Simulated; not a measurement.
# K4Ag2Sb2, a composed functional: a self-consistent calculation at fixed positions

Program: an electronic-structure code (development build), plane waves with its own PAW datasets. The cell matches entry 7209345 of the Crystallography Open Database, at 1.046 times its volume per atom.

## Input

Lengths are in Å, energies in eV and positions fractional. Keys for the starting density, mixing and convergence are left out.

```yaml
crystal:
  lattice:
    - [5.298738, 4.207523, 0.0]
    - [5.298738, -4.207523, 0.0]
    - [0.0, 0.0, -6.374728]
  atoms:
    - { symbol: K, position: [0.6822, 0.9744, 0.76] }
    - { symbol: K, position: [0.3178, 0.0256, 0.26] }
    - { symbol: K, position: [0.9744, 0.6822, 0.24] }
    - { symbol: K, position: [0.0256, 0.3178, 0.74] }
    - { symbol: Ag, position: [0.5023, 0.5023, 0.0] }
    - { symbol: Ag, position: [0.4977, 0.4977, 0.5] }
    - { symbol: Sb, position: [0.237, 0.763, 0.75] }
    - { symbol: Sb, position: [0.763, 0.237, 0.25] }
kpoints:
  mp_grid: { grid: [2, 2, 2], shift: [0, 0, 0] }
magnetization:
  spin_polarized: false
scf:
  occupations: { method: fermi_dirac }
hamiltonian:
  pseudopotentials: { kind: paw }
  xc:
    exchange: pbe
    correlation: pbe
    exx: { coeff: 0.346, omega: 0.303 }
basis:
  ecutwfc: 420
```

## Result

The hybrid ran on the mesh above. Its free energy and density were then corrected to a 3×3×3 mesh, by adding the change that a PBE run showed between the two meshes.

- Free energy: -34330.5011 eV per cell, -4291.3126 eV per atom (its zero depends on the PAW datasets)
- Valence electrons: 104
- k-points at the start of the run: 6
- Spin: not polarised

Electrons near each atom are the smooth valence density's integral over a sphere (radii in Å: K 1.40, Ag 1.40, Sb 1.40). The spheres may overlap, only waves up to 11 Å⁻¹ are summed, and the values aren't ionic charges.

| Atom | Electrons |
|---|---|
| K 1 | 7.83 |
| K 2 | 7.83 |
| K 3 | 7.83 |
| K 4 | 7.83 |
| Ag 5 | 18.05 |
| Ag 6 | 18.05 |
| Sb 7 | 13.15 |
| Sb 8 | 13.15 |

Long-wave Fourier components of the smooth valence density, as the integral over the cell of the density times exp(-iG·r), in electrons:

| h k l | d, Å | Re | Im |
|---|---|---|---|
| 0 1 0 | 6.590 | -23.7 | 0.00 |
| 1 0 0 | 6.590 | -23.7 | 0.00 |
| 1 1 0 | 5.299 | 42.5 | 0.00 |
| 0 1 1 | 4.582 | -13.6 | 1.35 |
| 0 1 -1 | 4.582 | 13.6 | 1.35 |
| 1 0 1 | 4.582 | 13.6 | 1.35 |
| 1 0 -1 | 4.582 | -13.6 | 1.35 |
| 1 -1 0 | 4.207 | 1.37 | 0.00 |
| 1 1 1 | 4.075 | 0.00 | 0.45 |
| 1 1 -1 | 4.075 | 0.00 | 0.45 |
| 1 -1 1 | 3.512 | -18.7 | 0.00 |
| 1 -1 -1 | 3.512 | 18.7 | 0.00 |
| 0 2 0 | 3.295 | 11.4 | 0.00 |
| 2 0 0 | 3.295 | 11.4 | 0.00 |

This state isn't known to be the ground state.
